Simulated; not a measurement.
# SbLa, r2SCAN: a self-consistent calculation at fixed positions

Program: an electronic-structure code (development build), plane waves with its own PAW datasets. The cell is a known structure type with other elements put in, then strained and with its atoms displaced. It was generated, and needn't be a real material.

## Input

Lengths are in Å, energies in eV and positions fractional. Keys for the starting density, mixing and convergence are left out.

```yaml
crystal:
  lattice:
    - [0.034648, 3.195121, 3.127709]
    - [3.322769, -0.022476, 3.184833]
    - [3.286057, 3.215533, 0.014236]
  atoms:
    - { symbol: Sb, position: [0.490663, 0.533403, 0.495395] }
    - { symbol: La, position: [0.028038, 0.018929, 0.01843] }
kpoints:
  mp_grid: { grid: [5, 5, 5], shift: [0.5, 0.5, 0.0] }
magnetization:
  spin_polarized: false
scf:
  occupations: { method: cold, width: 0.2757 }
  lower_state_search: "off"
hamiltonian:
  pseudopotentials: { kind: paw }
  xc: r2scan
basis:
  ecutwfc: 500
```

## Result

- Free energy: -12766.7021 eV per cell, -6383.3510 eV per atom (its zero depends on the PAW datasets)
- Energy extrapolated to zero smearing: -12766.7053 eV per cell
- Valence electrons: 26
- k-points at the start of the run: 63
- Spin: not polarised

Electrons near each atom are the smooth valence density's integral over a sphere (radii in Å: Sb 1.40, La 1.40). The spheres may overlap, only waves up to 11 Å⁻¹ are summed, and the values aren't ionic charges.

| Atom | Electrons |
|---|---|
| Sb 1 | 13.34 |
| La 2 | 8.18 |

Long-wave Fourier components of the smooth valence density, as its integral over the cell times exp(-iG·r), in electrons:

| h k l | d, Å | Re | Im |
|---|---|---|---|
| 0 1 0 | 3.759 | -4.93 | 1.56 |
| 1 1 1 | 3.723 | -5.49 | -0.89 |
| 0 0 1 | 3.702 | -5.14 | -0.93 |
| 1 0 0 | 3.670 | -5.17 | -1.56 |
| 0 1 1 | 3.287 | 14.0 | -2.80 |
| 1 0 1 | 3.216 | 13.6 | -0.41 |
| 1 1 0 | 3.148 | 13.3 | -2.63 |
| 1 -1 0 | 2.299 | 8.81 | 1.68 |
| 1 2 1 | 2.299 | 8.37 | -3.36 |
| 1 1 2 | 2.298 | 8.72 | -1.77 |
| 0 1 -1 | 2.265 | 8.63 | -1.58 |
| 1 0 -1 | 2.249 | 8.75 | 0.07 |
| 2 1 1 | 2.235 | 8.30 | -1.57 |
| 0 2 1 | 1.985 | -3.95 | 1.69 |

This state isn't known to be the ground state.
